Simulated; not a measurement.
# NCd4, LDA: a self-consistent calculation at fixed positions

Program: an electronic-structure code (development build), plane waves with its own PAW datasets. The cell is a known structure type with other elements put in, at an estimated volume. It was generated, and needn't be a real material.

## Input

Lengths are in Å, energies in eV and positions fractional. Keys for the starting density, mixing and convergence are left out.

```yaml
crystal:
  lattice:
    - [4.614541, 0.0, 0.0]
    - [0.0, 4.614541, 0.0]
    - [0.0, 0.0, 4.614541]
  atoms:
    - { symbol: "N", position: [0.0, 0.0, 0.0] }
    - { symbol: Cd, position: [0.5, 0.5, 0.5] }
    - { symbol: Cd, position: [0.0, 0.5, 0.5] }
    - { symbol: Cd, position: [0.5, 0.0, 0.5] }
    - { symbol: Cd, position: [0.5, 0.5, 0.0] }
kpoints:
  mp_grid: { grid: [4, 4, 4], shift: [0.0, 0.0, 0.0] }
magnetization:
  spin_polarized: false
scf:
  occupations: { method: fermi_dirac }
  lower_state_search: "off"
hamiltonian:
  pseudopotentials: { kind: paw }
  xc: lda
basis:
  ecutwfc: 420
```

## Result

- Free energy: -32835.2666 eV per cell, -6567.0533 eV per atom (its zero depends on the PAW datasets)
- Energy extrapolated to zero smearing: -32835.2073 eV per cell
- Valence electrons: 85
- k-points at the start of the run: 10
- Spin: not polarised

Electrons near each atom are the smooth valence density's integral over a sphere (radii in Å: N 1.02, Cd 1.40). The spheres may overlap, only waves up to 11 Å⁻¹ are summed, and the values aren't ionic charges.

| Atom | Electrons |
|---|---|
| N 1 | 4.18 |
| Cd 2 | 20.08 |
| Cd 3 | 19.07 |
| Cd 4 | 19.07 |
| Cd 5 | 19.07 |

Long-wave Fourier components of the smooth valence density, as its integral over the cell times exp(-iG·r), in electrons:

| h k l | d, Å | Re | Im |
|---|---|---|---|
| 0 0 1 | 4.614 | -28.8 | 0.00 |
| 0 1 0 | 4.614 | -28.8 | 0.00 |
| 1 0 0 | 4.614 | -28.8 | 0.00 |
| 0 1 1 | 3.263 | 3.57 | 0.00 |
| 0 1 -1 | 3.263 | 3.57 | 0.00 |
| 1 0 1 | 3.263 | 3.57 | 0.00 |
| 1 0 -1 | 3.263 | 3.57 | 0.00 |
| 1 1 0 | 3.263 | 3.57 | 0.00 |
| 1 -1 0 | 3.263 | 3.57 | 0.00 |
| 1 1 1 | 2.664 | 27.5 | 0.00 |
| 1 1 -1 | 2.664 | 27.5 | 0.00 |
| 1 -1 1 | 2.664 | 27.5 | 0.00 |
| 1 -1 -1 | 2.664 | 27.5 | 0.00 |
| 0 0 2 | 2.307 | 45.5 | 0.00 |

This state isn't known to be the ground state.
